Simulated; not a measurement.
# Hg2F3, PBE: a self-consistent calculation at fixed positions

Program: an electronic-structure code (development build), plane waves with its own PAW datasets. The cell is a crystal's, with a point defect. It was generated, and needn't be a real material.

## Input

Lengths are in Å, energies in eV and positions fractional. Keys for the starting density, mixing and convergence are left out.

```yaml
crystal:
  lattice:
    - [-2.672848, 5.333883, 2.708705]
    - [2.665687, -0.000354, 2.702252]
    - [2.656452, 2.654303, 0.00888]
  atoms:
    - { symbol: Hg, position: [0.00291, 0.994752, 0.991244] }
    - { symbol: Hg, position: [0.493681, 0.46006, 0.004766] }
    - { symbol: F, position: [0.108589, 0.330552, 0.295786] }
    - { symbol: F, position: [0.370203, 0.064328, 0.786098] }
    - { symbol: F, position: [0.894915, 0.666957, 0.713006] }
kpoints:
  mp_grid: { grid: [3, 6, 6], shift: [0.5, 0.5, 0.5] }
magnetization:
  spin_polarized: false
scf:
  occupations: { method: fermi_dirac }
  lower_state_search: "off"
hamiltonian:
  pseudopotentials: { kind: paw }
  xc: pbe
basis:
  ecutwfc: 420
```

## Result

- Free energy: -30048.5268 eV per cell, -6009.7054 eV per atom (its zero depends on the PAW datasets)
- Energy extrapolated to zero smearing: -30048.5105 eV per cell
- Valence electrons: 61
- k-points at the start of the run: 54
- Spin: not polarised

Electrons near each atom are the smooth valence density's integral over a sphere (radii in Å: Hg 1.40, F 0.96). The spheres may overlap, only waves up to 11 Å⁻¹ are summed, and the values aren't ionic charges.

| Atom | Electrons |
|---|---|
| Hg 1 | 18.54 |
| Hg 2 | 18.44 |
| F 3 | 6.72 |
| F 4 | 6.69 |
| F 5 | 6.69 |

Long-wave Fourier components of the smooth valence density, as its integral over the cell times exp(-iG·r), in electrons:

| h k l | d, Å | Re | Im |
|---|---|---|---|
| 1 0 0 | 6.191 | 5.83 | -5.93 |
| 0 1 0 | 3.247 | 0.01 | -5.14 |
| 0 1 1 | 3.214 | -4.49 | 2.97 |
| 1 0 1 | 3.205 | -5.94 | -3.97 |
| 2 0 0 | 3.095 | 27.8 | 5.97 |
| 1 -1 0 | 3.090 | 25.1 | -8.56 |
| 1 1 1 | 3.090 | 24.8 | -1.20 |
| 0 0 1 | 3.076 | 23.9 | 5.75 |
| 1 1 0 | 2.699 | 8.07 | 1.40 |
| 1 -1 -1 | 2.663 | 7.05 | -2.69 |
| 2 0 1 | 2.661 | 7.28 | 2.09 |
| 2 1 1 | 2.463 | 1.42 | -0.11 |
| 1 0 -1 | 2.453 | -0.23 | 1.05 |
| 2 -1 0 | 2.449 | 5.03 | 5.16 |

This state isn't known to be the ground state.
